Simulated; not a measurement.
# O4I2Bi2Ba2, PBE: a self-consistent calculation at fixed positions

Program: an electronic-structure code (development build), plane waves with its own PAW datasets. The cell is a slab in vacuum. It was generated, and needn't be a real material.

## Input

Lengths are in Å, energies in eV and positions fractional. Keys for the starting density, mixing and convergence are left out.

```yaml
crystal:
  lattice:
    - [8.634209, 0.0, 0.0]
    - [2.131161, -7.48317, 0.0]
    - [0.0, 0.0, 14.045291]
  atoms:
    - { symbol: O, position: [0.056102, 0.036395, 0.040496] }
    - { symbol: O, position: [0.551086, 0.021558, 0.032651] }
    - { symbol: O, position: [0.302424, 0.103342, 0.188082] }
    - { symbol: O, position: [0.778021, 0.100896, 0.191571] }
    - { symbol: I, position: [0.17126, 0.637871, 0.258792] }
    - { symbol: I, position: [0.676853, 0.650248, 0.257239] }
    - { symbol: Bi, position: [0.830028, 0.903627, 0.066077] }
    - { symbol: Bi, position: [0.516909, 0.219348, 0.168071] }
    - { symbol: Ba, position: [0.986824, 0.289044, 0.158552] }
    - { symbol: Ba, position: [0.364452, 0.831998, 0.057864] }
kpoints:
  mp_grid: { grid: [2, 3, 1], shift: [0.0, 0.5, 0.0] }
magnetization:
  spin_polarized: false
scf:
  occupations: { method: fermi_dirac }
  lower_state_search: "off"
hamiltonian:
  pseudopotentials: { kind: paw }
  xc: pbe
basis:
  ecutwfc: 420
```

## Result

- Free energy: -53990.4790 eV per cell, -5399.0479 eV per atom (its zero depends on the PAW datasets)
- Energy extrapolated to zero smearing: -53990.4762 eV per cell
- Valence electrons: 108
- k-points at the start of the run: 4
- Spin: not polarised

Electrons near each atom are the smooth valence density's integral over a sphere (radii in Å: O 0.95, I 1.40, Bi 1.40, Ba 1.40). The spheres may overlap, only waves up to 11 Å⁻¹ are summed, and the values aren't ionic charges.

| Atom | Electrons |
|---|---|
| O 1 | 5.48 |
| O 2 | 5.51 |
| O 3 | 5.47 |
| O 4 | 5.54 |
| I 5 | 15.06 |
| I 6 | 15.06 |
| Bi 7 | 12.54 |
| Bi 8 | 12.60 |
| Ba 9 | 7.35 |
| Ba 10 | 7.34 |

Long-wave Fourier components of the smooth valence density, as the integral over the cell of the density times exp(-iG·r), in electrons:

| h k l | d, Å | Re | Im |
|---|---|---|---|
| 0 0 1 | 14.045 | 48.2 | -76.7 |
| 1 0 0 | 8.304 | -4.37 | 7.69 |
| 0 1 0 | 7.483 | 17.3 | 9.09 |
| 1 0 1 | 7.148 | 2.72 | 9.76 |
| 1 0 -1 | 7.148 | -6.08 | 1.74 |
| 0 0 2 | 7.023 | -24.1 | -43.0 |
| 0 1 1 | 6.604 | 34.3 | -1.95 |
| 0 1 -1 | 6.604 | 23.6 | -4.78 |
| 1 1 0 | 6.517 | -3.67 | 11.3 |
| 1 1 1 | 5.912 | 7.40 | 9.79 |
| 1 1 -1 | 5.912 | -8.92 | 2.86 |
| 1 0 2 | 5.362 | 9.31 | 4.71 |
| 1 0 -2 | 5.362 | -2.00 | -1.33 |
| 0 1 2 | 5.121 | 14.8 | -24.2 |

This state isn't known to be the ground state.
